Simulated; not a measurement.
# Fe2K2S4, r2SCAN +U: a self-consistent calculation at fixed positions

Program: an electronic-structure code (development build), plane waves with its own PAW datasets. The cell is strained, with displaced atoms. It was generated, and needn't be a real material.

## Input

Lengths are in Å, energies in eV and positions fractional. Keys for the starting density, mixing and convergence are left out.

```yaml
crystal:
  lattice:
    - [3.463715, 5.622398, 0.049626]
    - [3.538332, -5.669216, 0.030651]
    - [2.066805, -0.02258, -4.945919]
  atoms:
    - { symbol: Fe, position: [0.993895, 0.992507, 0.754888] }
    - { symbol: Fe, position: [0.996521, 0.994504, 0.256226] }
    - { symbol: K, position: [0.348793, 0.648942, 0.745721] }
    - { symbol: K, position: [0.654486, 0.353448, 0.249549] }
    - { symbol: S, position: [0.315729, 0.086213, 0.874212] }
    - { symbol: S, position: [0.911263, 0.686165, 0.629341] }
    - { symbol: S, position: [0.682168, 0.919127, 0.125852] }
    - { symbol: S, position: [0.08882, 0.318177, 0.379831] }
kpoints:
  mp_grid: { grid: [3, 3, 4], shift: [0.5, 0.0, 0.5] }
magnetization:
  spin_polarized: true
scf:
  occupations: { method: fermi_dirac }
hamiltonian:
  pseudopotentials: { kind: paw }
  xc: r2scan
  hubbard:
    projectors: all-electron-ortho-atomic
    sites: [{ species: Fe, l: d, u_eff: 6.41 }]
basis:
  ecutwfc: 500
```

## Result

- Free energy: -15681.8218 eV per cell, -1960.2277 eV per atom (its zero depends on the PAW datasets)
- Energy extrapolated to zero smearing: -15681.8212 eV per cell
- Valence electrons: 74
- k-points at the start of the run: 18
- Spin: collinear
- Total spin moment of the cell: about 0.0 μB

Electrons near each atom are the smooth valence density's integral over a sphere (radii in Å: Fe 1.40, K 1.40, S 1.32). The spheres may overlap, only waves up to 11 Å⁻¹ are summed, and the values aren't ionic charges. The spin moments are the program's own, from other spheres that don't overlap.

| Atom | Electrons | Spin moment, μB |
|---|---|---|
| Fe 1 | 15.65 | 3.68 |
| Fe 2 | 15.57 | -3.69 |
| K 3 | 7.82 | 0.00 |
| K 4 | 7.83 | 0.00 |
| S 5 | 5.42 | 0.07 |
| S 6 | 5.48 | 0.05 |
| S 7 | 5.43 | -0.07 |
| S 8 | 5.39 | -0.06 |

Long-wave Fourier components of the smooth valence density, as its integral over the cell times exp(-iG·r), in electrons:

| h k l | d, Å | Re | Im |
|---|---|---|---|
| 0 1 0 | 5.654 | 24.0 | 1.12 |
| 1 -1 0 | 5.645 | 26.1 | -0.24 |
| 1 0 0 | 5.601 | 24.1 | 0.90 |
| 0 0 1 | 4.969 | -0.33 | 0.18 |
| 0 1 1 | 4.545 | -5.62 | -0.08 |
| 1 0 1 | 4.506 | 5.37 | 0.31 |
| 1 -1 -1 | 3.737 | 0.90 | -0.55 |
| 1 -1 1 | 3.723 | -1.41 | -0.07 |
| 1 1 1 | 3.353 | -0.71 | -0.06 |
| 1 -2 0 | 3.272 | 31.3 | -1.20 |
| 1 1 0 | 3.246 | 24.3 | 1.58 |
| 0 1 -1 | 3.242 | 15.9 | -0.13 |
| 2 -1 0 | 3.241 | 31.6 | 0.18 |
| 1 0 -1 | 3.236 | -15.7 | 0.14 |

This state isn't known to be the ground state.
